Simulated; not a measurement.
# S5, a composed functional: a self-consistent calculation at fixed positions

Program: an electronic-structure code (development build), plane waves with its own PAW datasets. The cell is a crystal's, with a point defect. It was generated, and needn't be a real material.

## Input

Lengths are in Å, energies in eV and positions fractional. Keys for the starting density, mixing and convergence are left out.

```yaml
crystal:
  lattice:
    - [5.391072, 3.104948, 1.420534]
    - [-5.396365, 3.110418, 1.428631]
    - [0.00209, -6.207299, 1.406924]
  atoms:
    - { symbol: S, position: [0.225804, 0.120268, 0.896754] }
    - { symbol: S, position: [0.906819, 0.241613, 0.131766] }
    - { symbol: S, position: [0.132873, 0.888187, 0.233955] }
    - { symbol: S, position: [0.735349, 0.853144, 0.07325] }
    - { symbol: S, position: [0.851985, 0.087783, 0.744308] }
kpoints:
  mp_grid: { grid: [5, 5, 5], shift: [0.5, 0.0, 0.5] }
magnetization:
  spin_polarized: false
scf:
  occupations: { method: fermi_dirac, width: 0.0168 }
  lower_state_search: "off"
hamiltonian:
  pseudopotentials: { kind: paw }
  xc: { exchange: { rpw86: 0.42, pbe: 0.58 }, correlation: pbesol }
basis:
  ecutwfc: 420
```

## Result

- Free energy: -4551.8747 eV per cell, -910.3749 eV per atom (its zero depends on the PAW datasets)
- Energy extrapolated to zero smearing: -4551.8739 eV per cell
- Valence electrons: 30
- k-points at the start of the run: 63
- Spin: not polarised

Electrons near each atom are the smooth valence density's integral over a sphere (radii in Å: S 1.32). The spheres may overlap, only waves up to 11 Å⁻¹ are summed, and the values aren't ionic charges.

| Atom | Electrons |
|---|---|
| S 1 | 5.19 |
| S 2 | 5.60 |
| S 3 | 5.06 |
| S 4 | 5.42 |
| S 5 | 5.52 |

Long-wave Fourier components of the smooth valence density, as its integral over the cell times exp(-iG·r), in electrons:

| h k l | d, Å | Re | Im |
|---|---|---|---|
| 1 -1 0 | 5.394 | 5.27 | 3.98 |
| 0 1 -1 | 5.384 | 0.05 | -2.97 |
| 1 0 -1 | 5.380 | 3.42 | 4.23 |
| 0 1 0 | 3.878 | 10.5 | -2.75 |
| 1 0 0 | 3.873 | 7.63 | 2.08 |
| 0 0 1 | 3.866 | 8.48 | -2.05 |
| 1 1 -1 | 3.148 | -1.15 | -0.82 |
| 1 -1 -1 | 3.143 | 4.26 | 0.01 |
| 1 -1 1 | 3.141 | 0.64 | 3.08 |
| 1 -2 1 | 3.113 | -2.97 | 1.34 |
| 2 -1 -1 | 3.110 | -3.97 | -1.59 |
| 1 1 -2 | 3.105 | -8.08 | 1.86 |
| 0 2 -1 | 2.721 | -7.67 | -2.25 |
| 1 -2 0 | 2.721 | 0.10 | -0.87 |

This state isn't known to be the ground state.
